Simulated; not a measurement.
# Si2Re, a composed functional: a self-consistent calculation at fixed positions

Program: an electronic-structure code (development build), plane waves with its own PAW datasets. The cell matches entry 1534882 of the Crystallography Open Database, at 0.998 times its volume per atom.

## Input

Lengths are in Å, energies in eV and positions fractional. Keys for the starting density, mixing and convergence are left out.

```yaml
crystal:
  lattice:
    - [-1.56294839, 1.57094301, 3.83591905]
    - [1.56294839, -1.57094301, 3.83591905]
    - [1.56294839, 1.57094301, -3.83591905]
  atoms:
    - { symbol: Si, position: [0.339, 0.339, 0.0] }
    - { symbol: Si, position: [0.661, 0.661, 0.0] }
    - { symbol: Re, position: [0.0, 0.0, 0.0] }
kpoints:
  mp_grid: { grid: [4, 4, 5], shift: [0, 0, 0] }
magnetization:
  spin_polarized: false
scf:
  occupations: { method: fermi_dirac, width: 0.0539 }
hamiltonian:
  pseudopotentials: { kind: paw }
  xc: { exchange: pbe, correlation: pbe, exx: { coeff: 0.094 } }
basis:
  ecutwfc: 420
```

## Result

The hybrid ran on the mesh above. Its free energy and density were then corrected to a 6×6×8 mesh, by adding the change that a PBE run showed between the two meshes.

- Free energy: -12140.0090 eV per cell, -4046.6697 eV per atom (its zero depends on the PAW datasets)
- Valence electrons: 23
- k-points at the start of the run: 42
- Spin: not polarised

Electrons near each atom are the smooth valence density's integral over a sphere (radii in Å: Si 1.40, Re 1.40). The spheres may overlap, only waves up to 11 Å⁻¹ are summed, and the values aren't ionic charges.

| Atom | Electrons |
|---|---|
| Si 1 | 4.08 |
| Si 2 | 4.08 |
| Re 3 | 14.16 |

Long-wave Fourier components of the smooth valence density, as its integral over the cell times exp(-iG·r), in electrons:

| h k l | d, Å | Re | Im |
|---|---|---|---|
| 1 1 -1 | 3.836 | 8.65 | 0.00 |
| 0 1 -1 | 2.908 | 6.96 | 0.00 |
| 1 0 0 | 2.908 | 6.96 | 0.00 |
| 0 1 0 | 2.895 | 6.93 | 0.00 |
| 1 0 -1 | 2.895 | 6.94 | 0.00 |
| 0 0 1 | 2.216 | 5.91 | 0.00 |
| 1 -1 0 | 2.216 | 5.92 | 0.00 |
| 2 1 -1 | 1.983 | 4.39 | 0.00 |
| 1 2 -2 | 1.983 | 4.39 | 0.00 |
| 1 2 -1 | 1.979 | 4.38 | 0.00 |
| 2 1 -2 | 1.979 | 4.37 | 0.00 |
| 0 2 -1 | 1.919 | 4.15 | 0.00 |
| 1 1 0 | 1.919 | 4.16 | 0.00 |
| 1 1 -2 | 1.919 | 4.16 | 0.00 |

This state isn't known to be the ground state.
